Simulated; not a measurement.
# PrSi2Ru3, a composed functional: a self-consistent calculation at fixed positions

Program: an electronic-structure code (development build), plane waves with its own PAW datasets. The cell is a slab in vacuum. It was generated, and needn't be a real material.

## Input

Lengths are in Å, energies in eV and positions fractional. Keys for the starting density, mixing and convergence are left out.

```yaml
crystal:
  lattice:
    - [5.863008, 0.0, 0.0]
    - [-2.928668, 5.096532, 0.0]
    - [0.0, 0.0, 12.340508]
  atoms:
    - { symbol: Pr, position: [0.001848, 0.996626, 0.192977] }
    - { symbol: Si, position: [0.331507, 0.667266, 0.19253] }
    - { symbol: Si, position: [0.659442, 0.340362, 0.194421] }
    - { symbol: Ru, position: [0.504573, 0.002685, 0.064823] }
    - { symbol: Ru, position: [0.506475, 0.500999, 0.06376] }
    - { symbol: Ru, position: [0.005245, 0.497787, 0.066721] }
kpoints:
  mp_grid: { grid: [4, 4, 1], shift: [0.0, 0.0, 0.0] }
magnetization:
  spin_polarized: false
scf:
  occupations: { method: fermi_dirac }
  lower_state_search: standard
hamiltonian:
  pseudopotentials: { kind: paw }
  xc: { exchange: r2scan, correlation: pbe }
basis:
  ecutwfc: 500
```

## Result

- Free energy: -25889.2988 eV per cell, -4314.8831 eV per atom (its zero depends on the PAW datasets)
- Energy extrapolated to zero smearing: -25889.0597 eV per cell
- Valence electrons: 69
- k-points at the start of the run: 10
- Spin: not polarised

Electrons near each atom are the smooth valence density's integral over a sphere (radii in Å: Pr 1.40, Si 1.40, Ru 1.40). The spheres may overlap, only waves up to 11 Å⁻¹ are summed, and the values aren't ionic charges.

| Atom | Electrons |
|---|---|
| Pr 1 | 10.27 |
| Si 2 | 3.68 |
| Si 3 | 3.66 |
| Ru 4 | 15.11 |
| Ru 5 | 15.15 |
| Ru 6 | 15.14 |

Long-wave Fourier components of the smooth valence density, as its integral over the cell times exp(-iG·r), in electrons:

| h k l | d, Å | Re | Im |
|---|---|---|---|
| 0 0 1 | 12.341 | 49.6 | -36.9 |
| 0 0 2 | 6.170 | 16.6 | -41.7 |
| 0 1 0 | 5.096 | -6.91 | -0.05 |
| 1 0 0 | 5.083 | -6.88 | 0.29 |
| 1 -1 0 | 5.081 | -6.64 | -0.14 |
| 0 1 1 | 4.711 | -9.32 | -0.64 |
| 0 1 -1 | 4.711 | -9.51 | 0.30 |
| 1 0 1 | 4.700 | -9.49 | -0.42 |
| 1 0 -1 | 4.700 | -9.54 | 1.11 |
| 1 -1 1 | 4.698 | -9.52 | -0.39 |
| 1 -1 -1 | 4.698 | -8.99 | 0.70 |
| 0 0 3 | 4.114 | 1.11 | -28.8 |
| 0 1 2 | 3.929 | -12.1 | 4.56 |
| 0 1 -2 | 3.929 | -12.0 | -5.21 |

This state isn't known to be the ground state.
